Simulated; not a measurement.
# Co2Lu2Si4, r2SCAN +U: a self-consistent calculation at fixed positions

Program: an electronic-structure code (development build), plane waves with its own PAW datasets. The cell is a known structure type with other elements put in, at an estimated volume. It was generated, and needn't be a real material.

## Input

Lengths are in Å, energies in eV and positions fractional. Keys for the starting density, mixing and convergence are left out.

```yaml
crystal:
  lattice:
    - [3.890384, 0.0, 0.0]
    - [1.945192, -7.913927, 0.0]
    - [0.0, 0.0, -3.84551]
  atoms:
    - { symbol: Co, position: [0.66, 0.68, 0.25] }
    - { symbol: Co, position: [0.34, 0.32, 0.75] }
    - { symbol: Lu, position: [0.102, 0.796, 0.75] }
    - { symbol: Lu, position: [0.898, 0.204, 0.25] }
    - { symbol: Si, position: [0.473, 0.054, 0.75] }
    - { symbol: Si, position: [0.527, 0.946, 0.25] }
    - { symbol: Si, position: [0.252, 0.496, 0.25] }
    - { symbol: Si, position: [0.748, 0.504, 0.75] }
kpoints:
  mp_grid: { grid: [5, 3, 5], shift: [0.5, 0.5, 0.5] }
magnetization:
  spin_polarized: false
scf:
  occupations: { method: fermi_dirac }
  lower_state_search: "off"
hamiltonian:
  pseudopotentials: { kind: paw }
  xc: r2scan
  hubbard:
    projectors: all-electron-ortho-atomic
    sites: [{ species: Co, l: d, u_eff: 4.65 }]
basis:
  ecutwfc: 500
```

## Result

- Free energy: -42303.5442 eV per cell, -5287.9430 eV per atom (its zero depends on the PAW datasets)
- Energy extrapolated to zero smearing: -42303.4688 eV per cell
- Valence electrons: 100
- k-points at the start of the run: 24
- Spin: not polarised

Electrons near each atom are the smooth valence density's integral over a sphere (radii in Å: Co 1.39, Lu 1.40, Si 1.40). The spheres may overlap, only waves up to 11 Å⁻¹ are summed, and the values aren't ionic charges.

| Atom | Electrons |
|---|---|
| Co 1 | 17.42 |
| Co 2 | 17.42 |
| Lu 3 | 23.00 |
| Lu 4 | 23.00 |
| Si 5 | 4.33 |
| Si 6 | 4.33 |
| Si 7 | 3.59 |
| Si 8 | 3.59 |

Eigenvalues of the Hubbard occupation matrices (for one spin):

- Co 1 3d: 0.74 0.81 0.83 0.85 0.88
- Co 2 3d: 0.74 0.81 0.83 0.85 0.88

Long-wave Fourier components of the smooth valence density, as its integral over the cell times exp(-iG·r), in electrons:

| h k l | d, Å | Re | Im |
|---|---|---|---|
| 0 1 0 | 7.914 | -0.84 | 0.00 |
| 0 2 0 | 3.957 | -44.5 | 0.00 |
| 1 0 0 | 3.778 | 12.1 | 0.00 |
| 1 1 0 | 3.778 | 12.1 | 0.00 |
| 0 1 1 | 3.459 | -9.90 | 0.00 |
| 0 1 -1 | 3.459 | 9.90 | 0.00 |
| 1 2 0 | 3.131 | 11.6 | 0.00 |
| 1 -1 0 | 3.131 | 11.6 | 0.00 |
| 0 2 1 | 2.758 | -35.5 | 0.00 |
| 0 2 -1 | 2.758 | 35.5 | 0.00 |
| 1 0 1 | 2.695 | 38.2 | 0.00 |
| 1 0 -1 | 2.695 | -38.2 | 0.00 |
| 1 1 1 | 2.695 | -38.2 | 0.00 |
| 1 1 -1 | 2.695 | 38.2 | 0.00 |

This state isn't known to be the ground state.
